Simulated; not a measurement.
# Au4Se8Na4, a composed functional: a self-consistent calculation at fixed positions

Program: an electronic-structure code (development build), plane waves with its own PAW datasets. The cell is strained, with displaced atoms. It was generated, and needn't be a real material. It carries a charge of +2 e.

## Input

Lengths are in Å, energies in eV and positions fractional. Keys for the starting density, mixing and convergence are left out.

```yaml
crystal:
  lattice:
    - [6.99564, 0.026003, -0.112605]
    - [0.031147, 8.366791, 0.019536]
    - [-1.872033, 0.008566, 6.74588]
  atoms:
    - { symbol: Au, position: [0.262181, 0.662232, 0.037876] }
    - { symbol: Au, position: [0.790935, 0.141575, 0.524998] }
    - { symbol: Au, position: [0.797003, 0.375282, 0.028058] }
    - { symbol: Au, position: [0.201251, 0.870952, 0.490881] }
    - { symbol: Se, position: [0.415195, 0.813346, 0.270573] }
    - { symbol: Se, position: [0.600663, 0.319917, 0.253325] }
    - { symbol: Se, position: [0.640421, 0.174485, 0.782573] }
    - { symbol: Se, position: [0.434527, 0.667642, 0.743183] }
    - { symbol: Na, position: [0.336654, 0.37886, 0.498032] }
    - { symbol: Na, position: [0.710217, 0.871295, 0.981086] }
    - { symbol: Na, position: [0.711292, 0.646325, 0.544945] }
    - { symbol: Na, position: [0.286836, 0.129039, 0.988954] }
    - { symbol: Se, position: [0.004406, 0.567999, 0.25371] }
    - { symbol: Se, position: [0.022942, 0.09119, 0.26782] }
    - { symbol: Se, position: [0.013682, 0.390976, 0.788797] }
    - { symbol: Se, position: [0.910277, 0.931286, 0.715934] }
kpoints:
  mp_grid: { grid: [3, 2, 3], shift: [0.0, 0.5, 0.0] }
magnetization:
  spin_polarized: false
scf:
  occupations: { method: fermi_dirac, width: 0.0239 }
  lower_state_search: "off"
hamiltonian:
  pseudopotentials: { kind: paw }
  xc: { exchange: slater, correlation: lda }
total_charge: 2
basis:
  ecutwfc: 420
```

## Result

- Free energy: -100409.5612 eV per cell, -6275.5976 eV per atom (its zero depends on the PAW datasets)
- Energy extrapolated to zero smearing: -100409.5456 eV per cell
- Valence electrons: 238
- k-points at the start of the run: 9
- Spin: not polarised

Electrons near each atom are the smooth valence density's integral over a sphere (radii in Å: Au 1.40, Se 1.40, Na 1.40). The spheres may overlap, only waves up to 11 Å⁻¹ are summed, and the values aren't ionic charges.

| Atom | Electrons |
|---|---|
| Au 1 | 17.95 |
| Au 2 | 18.07 |
| Au 3 | 17.96 |
| Au 4 | 17.75 |
| Se 5 | 15.38 |
| Se 6 | 15.01 |
| Se 7 | 15.09 |
| Se 8 | 14.84 |
| Na 9 | 8.22 |
| Na 10 | 8.30 |
| Na 11 | 8.31 |
| Na 12 | 8.21 |
| Se 13 | 14.81 |
| Se 14 | 14.80 |
| Se 15 | 14.75 |
| Se 16 | 15.11 |

Long-wave Fourier components of the smooth valence density, as the integral over the cell of the density times exp(-iG·r), in electrons:

| h k l | d, Å | Re | Im |
|---|---|---|---|
| 0 1 0 | 8.367 | 1.73 | -2.63 |
| 0 0 1 | 6.715 | -1.67 | -2.46 |
| 1 0 0 | 6.711 | 11.9 | 11.1 |
| 1 0 -1 | 5.605 | 15.6 | 2.38 |
| 1 1 0 | 5.256 | 55.0 | -7.68 |
| 0 1 1 | 5.249 | -21.4 | 2.57 |
| 0 1 -1 | 5.225 | -27.1 | -12.4 |
| 1 -1 0 | 5.213 | -42.8 | 17.1 |
| 1 1 -1 | 4.663 | -1.34 | -1.90 |
| 1 -1 -1 | 4.650 | 5.19 | -9.32 |
| 1 0 1 | 4.191 | -21.0 | -1.46 |
| 0 2 0 | 4.183 | -19.1 | 0.74 |
| 1 1 1 | 3.759 | -33.5 | -10.7 |
| 1 -1 1 | 3.735 | -45.4 | 14.5 |

This state isn't known to be the ground state.
